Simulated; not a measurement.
# Ta5B10, r2SCAN: a self-consistent calculation at fixed positions

Program: an electronic-structure code (development build), plane waves with its own PAW datasets. The cell is a slab in vacuum. It was generated, and needn't be a real material.

## Input

Lengths are in Å, energies in eV and positions fractional. Keys for the starting density, mixing and convergence are left out.

```yaml
crystal:
  lattice:
    - [4.425507, 0.0, 0.0]
    - [1.082149, 2.869424, 0.0]
    - [0.0, 0.0, 25.85188601]
  atoms:
    - { symbol: Ta, position: [0.212897, 0.14958, 0.34112278] }
    - { symbol: Ta, position: [0.629438, 0.433342, 0.42005046] }
    - { symbol: Ta, position: [0.051488, 0.732393, 0.50046901] }
    - { symbol: Ta, position: [0.482025, 0.017495, 0.57877] }
    - { symbol: Ta, position: [0.90857, 0.285093, 0.65674441] }
    - { symbol: B, position: [0.783428, 0.854692, 0.35394453] }
    - { symbol: B, position: [0.204952, 0.165289, 0.43448986] }
    - { symbol: B, position: [0.630436, 0.410962, 0.51308454] }
    - { symbol: B, position: [0.048583, 0.674418, 0.58977268] }
    - { symbol: B, position: [0.470385, 0.011699, 0.67120387] }
    - { symbol: B, position: [0.646335, 0.434453, 0.32879613] }
    - { symbol: B, position: [0.065976, 0.70991, 0.40534625] }
    - { symbol: B, position: [0.478876, 0.011358, 0.48693954] }
    - { symbol: B, position: [0.909125, 0.277518, 0.56636792] }
    - { symbol: B, position: [0.325294, 0.570056, 0.64663642] }
kpoints:
  mp_grid: { grid: [4, 6, 1], shift: [0.0, 0.5, 0.0] }
magnetization:
  spin_polarized: false
scf:
  occupations: { method: fermi_dirac, width: 0.0145 }
  lower_state_search: "off"
hamiltonian:
  pseudopotentials: { kind: paw }
  xc: r2scan
efield:
  axis: 3
  dipole_correction: true
  amplitude: -0.236
basis:
  ecutwfc: 500
```

## Result

- Free energy: -51293.5594 eV per cell, -3419.5706 eV per atom (its zero depends on the PAW datasets)
- Energy extrapolated to zero smearing: -51293.5571 eV per cell
- Valence electrons: 95
- k-points at the start of the run: 12
- Spin: not polarised

Electrons near each atom are the smooth valence density's integral over a sphere (radii in Å: Ta 1.40, B 1.15). The spheres may overlap, only waves up to 11 Å⁻¹ are summed, and the values aren't ionic charges.

| Atom | Electrons |
|---|---|
| Ta 1 | 11.47 |
| Ta 2 | 11.79 |
| Ta 3 | 11.85 |
| Ta 4 | 11.83 |
| Ta 5 | 11.49 |
| B 6 | 3.50 |
| B 7 | 3.55 |
| B 8 | 3.58 |
| B 9 | 3.62 |
| B 10 | 3.14 |
| B 11 | 3.18 |
| B 12 | 3.54 |
| B 13 | 3.57 |
| B 14 | 3.66 |
| B 15 | 3.43 |

Long-wave Fourier components of the smooth valence density, as the integral over the cell of the density times exp(-iG·r), in electrons:

| h k l | d, Å | Re | Im |
|---|---|---|---|
| 0 0 1 | 25.852 | -72.2 | -0.16 |
| 0 0 2 | 12.926 | 23.1 | -0.07 |
| 0 0 3 | 8.617 | 14.1 | 0.56 |
| 0 0 4 | 6.463 | -18.5 | -0.84 |
| 0 0 5 | 5.170 | 1.29 | 0.63 |
| 0 0 6 | 4.309 | 11.9 | -0.25 |
| 1 0 0 | 4.141 | 1.76 | -0.74 |
| 1 0 1 | 4.089 | -4.72 | 2.05 |
| 1 0 -1 | 4.089 | 3.69 | -1.86 |
| 1 0 2 | 3.943 | 1.60 | -0.77 |
| 1 0 -2 | 3.943 | -4.88 | 2.81 |
| 1 0 3 | 3.732 | 4.06 | -1.45 |
| 1 0 -3 | 3.732 | -1.35 | -0.39 |
| 0 0 7 | 3.693 | -8.00 | 0.18 |

This state isn't known to be the ground state.
